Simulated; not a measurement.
# Ba2Zn2Sb2F2, PBE: a self-consistent calculation at fixed positions

Program: an electronic-structure code (development build), plane waves with its own PAW datasets. The cell is a known structure type with other elements put in, then strained and with its atoms displaced. It was generated, and needn't be a real material.

## Input

Lengths are in Å, energies in eV and positions fractional. Keys for the starting density, mixing and convergence are left out.

```yaml
crystal:
  lattice:
    - [4.358967, 0.006814, -0.009146]
    - [0.006814, 4.325003, -0.079009]
    - [-0.02081, -0.179778, 9.773858]
  atoms:
    - { symbol: Ba, position: [0.300476, 0.189601, 0.330564] }
    - { symbol: Ba, position: [0.756867, 0.69165, 0.693653] }
    - { symbol: Zn, position: [0.276078, 0.77619, 0.001374] }
    - { symbol: Zn, position: [0.764207, 0.218936, 0.994395] }
    - { symbol: Sb, position: [0.79492, 0.685995, 0.091877] }
    - { symbol: Sb, position: [0.280345, 0.270116, 0.876792] }
    - { symbol: F, position: [0.199738, 0.713779, 0.482263] }
    - { symbol: F, position: [0.703266, 0.202301, 0.518447] }
kpoints:
  mp_grid: { grid: [4, 4, 2], shift: [0.0, 0.0, 0.5] }
magnetization:
  spin_polarized: false
scf:
  occupations: { method: fermi_dirac }
  lower_state_search: "off"
hamiltonian:
  pseudopotentials: { kind: paw }
  xc: pbe
basis:
  ecutwfc: 420
```

## Result

- Free energy: -33127.6369 eV per cell, -4140.9546 eV per atom (its zero depends on the PAW datasets)
- Energy extrapolated to zero smearing: -33127.6259 eV per cell
- Valence electrons: 88
- k-points at the start of the run: 16
- Spin: not polarised

Electrons near each atom are the smooth valence density's integral over a sphere (radii in Å: Ba 1.40, Zn 1.40, Sb 1.40, F 0.96). The spheres may overlap, only waves up to 11 Å⁻¹ are summed, and the values aren't ionic charges.

| Atom | Electrons |
|---|---|
| Ba 1 | 7.33 |
| Ba 2 | 7.37 |
| Zn 3 | 11.88 |
| Zn 4 | 11.97 |
| Sb 5 | 13.67 |
| Sb 6 | 13.56 |
| F 7 | 6.67 |
| F 8 | 6.68 |

Long-wave Fourier components of the smooth valence density, as its integral over the cell times exp(-iG·r), in electrons:

| h k l | d, Å | Re | Im |
|---|---|---|---|
| 0 0 1 | 9.769 | 24.0 | 3.10 |
| 0 0 2 | 4.884 | 30.2 | 2.73 |
| 1 0 0 | 4.359 | -1.11 | 0.16 |
| 0 1 0 | 4.323 | -1.83 | -0.60 |
| 0 1 -1 | 4.008 | -8.08 | 2.92 |
| 1 0 -1 | 3.987 | -1.42 | 3.67 |
| 1 0 1 | 3.974 | 3.26 | -0.13 |
| 0 1 1 | 3.901 | 4.45 | -0.31 |
| 0 1 -2 | 3.298 | -19.2 | -1.13 |
| 1 0 -2 | 3.259 | -24.2 | 7.09 |
| 0 0 3 | 3.256 | 5.80 | -3.42 |
| 1 0 2 | 3.245 | 26.1 | -1.93 |
| 0 1 2 | 3.180 | 22.9 | 6.27 |
| 1 1 0 | 3.074 | 1.34 | 4.61 |

This state isn't known to be the ground state.
